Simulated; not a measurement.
# Nb5Pd4P4, r2SCAN: a self-consistent calculation at fixed positions

Program: an electronic-structure code (development build), plane waves with its own PAW datasets. The cell is disordered. It was generated, and needn't be a real material.

## Input

Lengths are in Å, energies in eV and positions fractional. Keys for the starting density, mixing and convergence are left out.

```yaml
crystal:
  lattice:
    - [6.761196, 0.415854, 0.534425]
    - [0.350728, 5.594781, -0.124922]
    - [0.773683, 0.028988, 5.485193]
  atoms:
    - { symbol: Nb, position: [0.936532, 0.81764, 0.905725] }
    - { symbol: Nb, position: [0.216692, 0.416368, 0.298778] }
    - { symbol: Nb, position: [0.597944, 0.612069, 0.163371] }
    - { symbol: Nb, position: [0.577288, 0.105054, 0.281999] }
    - { symbol: Nb, position: [0.23657, 0.877761, 0.481692] }
    - { symbol: Pd, position: [0.284772, 0.111469, 0.910743] }
    - { symbol: Pd, position: [0.305374, 0.562551, 0.82125] }
    - { symbol: Pd, position: [0.761929, 0.484849, 0.545678] }
    - { symbol: Pd, position: [0.923382, 0.278919, 0.101488] }
    - { symbol: P, position: [0.54575, 0.831956, 0.696948] }
    - { symbol: P, position: [0.586549, 0.280086, 0.871278] }
    - { symbol: P, position: [0.790236, 0.04918, 0.592817] }
    - { symbol: P, position: [0.021564, 0.246202, 0.673224] }
kpoints:
  mp_grid: { grid: [3, 3, 4], shift: [0.0, 0.0, 0.5] }
magnetization:
  spin_polarized: false
scf:
  occupations: { method: fermi_dirac }
  lower_state_search: "off"
hamiltonian:
  pseudopotentials: { kind: paw }
  xc: r2scan
basis:
  ecutwfc: 500
```

## Result

- Free energy: -53795.8148 eV per cell, -4138.1396 eV per atom (its zero depends on the PAW datasets)
- Energy extrapolated to zero smearing: -53795.6688 eV per cell
- Valence electrons: 157
- k-points at the start of the run: 18
- Spin: not polarised

Electrons near each atom are the smooth valence density's integral over a sphere (radii in Å: Nb 1.40, Pd 1.40, P 1.39). The spheres may overlap, only waves up to 11 Å⁻¹ are summed, and the values aren't ionic charges.

| Atom | Electrons |
|---|---|
| Nb 1 | 11.34 |
| Nb 2 | 11.45 |
| Nb 3 | 11.51 |
| Nb 4 | 11.60 |
| Nb 5 | 11.53 |
| Pd 6 | 17.80 |
| Pd 7 | 17.67 |
| Pd 8 | 17.83 |
| Pd 9 | 17.74 |
| P 10 | 5.28 |
| P 11 | 5.48 |
| P 12 | 5.59 |
| P 13 | 5.42 |

Long-wave Fourier components of the smooth valence density, as its integral over the cell times exp(-iG·r), in electrons:

| h k l | d, Å | Re | Im |
|---|---|---|---|
| 1 0 0 | 6.580 | -1.22 | -6.94 |
| 0 1 0 | 5.562 | -13.1 | -14.3 |
| 0 0 1 | 5.404 | 12.6 | 4.20 |
| 1 0 1 | 4.715 | 18.9 | -8.16 |
| 1 1 0 | 4.540 | 3.54 | -17.3 |
| 1 -1 0 | 4.006 | -2.73 | -0.67 |
| 0 1 -1 | 3.947 | 19.3 | -11.4 |
| 0 1 1 | 3.809 | -7.43 | -8.29 |
| 1 0 -1 | 3.788 | -8.33 | -12.5 |
| 1 1 1 | 3.707 | -9.91 | 12.6 |
| 1 -1 1 | 3.496 | 23.6 | 19.4 |
| 2 0 0 | 3.290 | -25.5 | 10.7 |
| 1 1 -1 | 3.283 | 2.06 | -0.64 |
| 2 0 1 | 3.132 | -1.40 | 1.43 |

This state isn't known to be the ground state.
